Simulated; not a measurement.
# PbCoO3, a composed functional: a self-consistent calculation at fixed positions

Program: an electronic-structure code (development build), plane waves with its own PAW datasets. The cell is a known structure type with other elements put in, at an estimated volume. It was generated, and needn't be a real material.

## Input

Lengths are in Å, energies in eV and positions fractional. Keys for the starting density, mixing and convergence are left out.

```yaml
crystal:
  lattice:
    - [3.85451319, 0.0, 0.0]
    - [0.0, 3.85451319, 0.0]
    - [0.0, 0.0, 3.98620162]
  atoms:
    - { symbol: Pb, position: [0.0, 0.0, 0.0] }
    - { symbol: Co, position: [0.5, 0.5, 0.5284], spin: 3.0 }
    - { symbol: O, position: [0.5, 0.5, 0.084] }
    - { symbol: O, position: [0.5, 0.0, 0.582] }
    - { symbol: O, position: [0.0, 0.5, 0.582] }
kpoints:
  mp_grid: { grid: [5, 5, 5], shift: [0, 0, 0] }
magnetization:
  spin_polarized: true
scf:
  occupations: { method: fermi_dirac }
hamiltonian:
  pseudopotentials: { kind: paw }
  xc:
    exchange: pbe
    correlation: pbe
    exx: [{ coeff: 0.352, omega: 0.726 }, { coeff: 0.035 }]
basis:
  ecutwfc: 420
```

## Result

- Free energy: -18731.9840 eV per cell, -3746.3968 eV per atom (its zero depends on the PAW datasets)
- Energy extrapolated to zero smearing: -18731.9572 eV per cell
- Valence electrons: 49
- k-points at the start of the run: 18
- Spin: collinear
- Total spin moment of the cell: about 3.5 μB

Electrons near each atom are the smooth valence density's integral over a sphere (radii in Å: Pb 1.40, Co 1.39, O 0.95). The spheres may overlap, only waves up to 11 Å⁻¹ are summed, and the values aren't ionic charges. The spin moments are the program's own, from other spheres that don't overlap.

| Atom | Electrons | Spin moment, μB |
|---|---|---|
| Pb 1 | 11.73 | 0.03 |
| Co 2 | 17.42 | 2.67 |
| O 3 | 5.66 | 0.36 |
| O 4 | 5.67 | 0.06 |
| O 5 | 5.67 | 0.06 |

Long-wave Fourier components of the smooth valence density, as the integral over the cell of the density times exp(-iG·r), in electrons:

| h k l | d, Å | Re | Im |
|---|---|---|---|
| 0 0 1 | 3.986 | -8.75 | 4.88 |
| 0 1 0 | 3.854 | -9.46 | 0.00 |
| 1 0 0 | 3.854 | -9.46 | 0.00 |
| 0 1 1 | 2.771 | 14.8 | 0.07 |
| 0 1 -1 | 2.771 | 14.8 | -0.07 |
| 1 0 1 | 2.771 | 14.8 | 0.07 |
| 1 0 -1 | 2.771 | 14.8 | -0.07 |
| 1 1 0 | 2.726 | 14.1 | 0.00 |
| 1 -1 0 | 2.726 | 14.1 | 0.00 |
| 1 1 1 | 2.250 | 4.15 | -3.44 |
| 1 1 -1 | 2.250 | 4.15 | 3.44 |
| 1 -1 1 | 2.250 | 4.15 | -3.44 |
| 1 -1 -1 | 2.250 | 4.15 | 3.44 |
| 0 0 2 | 1.993 | 17.8 | -11.1 |

This state isn't known to be the ground state. A hybrid can settle in a wrong state on a partly filled d or f shell, so these values are doubtful.
